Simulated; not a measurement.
# BaDy2MnO5, PBE: a self-consistent calculation at fixed positions

Program: an electronic-structure code (development build), plane waves with its own PAW datasets. The cell is a known structure type with other elements put in, at an estimated volume. It was generated, and needn't be a real material.

## Input

Lengths are in Å, energies in eV and positions fractional. Keys for the starting density, mixing and convergence are left out.

```yaml
crystal:
  lattice:
    - [0.0, 5.807935, 0.0]
    - [3.761434, 0.0, 0.0]
    - [1.880717, 2.903968, -5.766865]
  atoms:
    - { symbol: Ba, position: [0.0, 0.0, 0.0] }
    - { symbol: Dy, position: [0.7036, 0.2036, 0.5928], spin: 5.0 }
    - { symbol: Dy, position: [0.2964, 0.7964, 0.4072], spin: 5.0 }
    - { symbol: Mn, position: [0.5, 0.5, 0.0], spin: 4.5 }
    - { symbol: O, position: [0.5, 0.0, 0.0] }
    - { symbol: O, position: [0.109, 0.351, 0.298] }
    - { symbol: O, position: [0.593, 0.351, 0.298] }
    - { symbol: O, position: [0.891, 0.649, 0.702] }
    - { symbol: O, position: [0.407, 0.649, 0.702] }
kpoints:
  mp_grid: { grid: [4, 5, 3], shift: [0.0, 0.5, 0.5] }
magnetization:
  spin_polarized: true
scf:
  occupations: { method: cold, width: 0.0223 }
hamiltonian:
  pseudopotentials: { kind: paw }
  xc: pbe
basis:
  ecutwfc: 420
```

## Result

- Free energy: -33908.4482 eV per cell, -3767.6054 eV per atom (its zero depends on the PAW datasets)
- Energy extrapolated to zero smearing: -33908.4485 eV per cell
- Valence electrons: 95
- k-points at the start of the run: 31
- Spin: collinear
- Total spin moment of the cell: about 13.8 μB

Electrons near each atom are the smooth valence density's integral over a sphere (radii in Å: Ba 1.40, Dy 1.40, Mn 1.40, O 0.95). The spheres may overlap, only waves up to 11 Å⁻¹ are summed, and the values aren't ionic charges. The spin moments are the program's own, from other spheres that don't overlap.

| Atom | Electrons | Spin moment, μB |
|---|---|---|
| Ba 1 | 7.38 | 0.00 |
| Dy 2 | 17.97 | 4.69 |
| Dy 3 | 17.97 | 4.69 |
| Mn 4 | 14.93 | 3.25 |
| O 5 | 5.82 | 0.09 |
| O 6 | 5.66 | 0.06 |
| O 7 | 5.66 | 0.06 |
| O 8 | 5.66 | 0.06 |
| O 9 | 5.66 | 0.06 |

Long-wave Fourier components of the smooth valence density, as its integral over the cell times exp(-iG·r), in electrons:

| h k l | d, Å | Re | Im |
|---|---|---|---|
| 0 0 1 | 5.767 | -9.28 | 0.00 |
| 1 0 1 | 5.187 | -22.0 | 0.00 |
| 1 0 0 | 5.187 | -22.0 | 0.00 |
| 0 1 0 | 3.576 | -5.60 | 0.00 |
| 0 1 1 | 3.576 | -5.60 | 0.00 |
| 1 0 2 | 3.206 | 9.65 | 0.00 |
| 1 0 -1 | 3.206 | 9.65 | 0.00 |
| 1 1 1 | 3.157 | -15.6 | 0.00 |
| 1 -1 0 | 3.157 | -15.6 | 0.00 |
| 2 0 1 | 2.904 | 24.6 | 0.00 |
| 0 0 2 | 2.883 | 12.7 | 0.00 |
| 1 1 2 | 2.769 | 28.1 | 0.00 |
| 1 -1 1 | 2.769 | 28.1 | 0.00 |
| 1 -1 -1 | 2.769 | 28.1 | 0.00 |

This state isn't known to be the ground state. An open f shell has many self-consistent states, and a run often ends in a higher one.
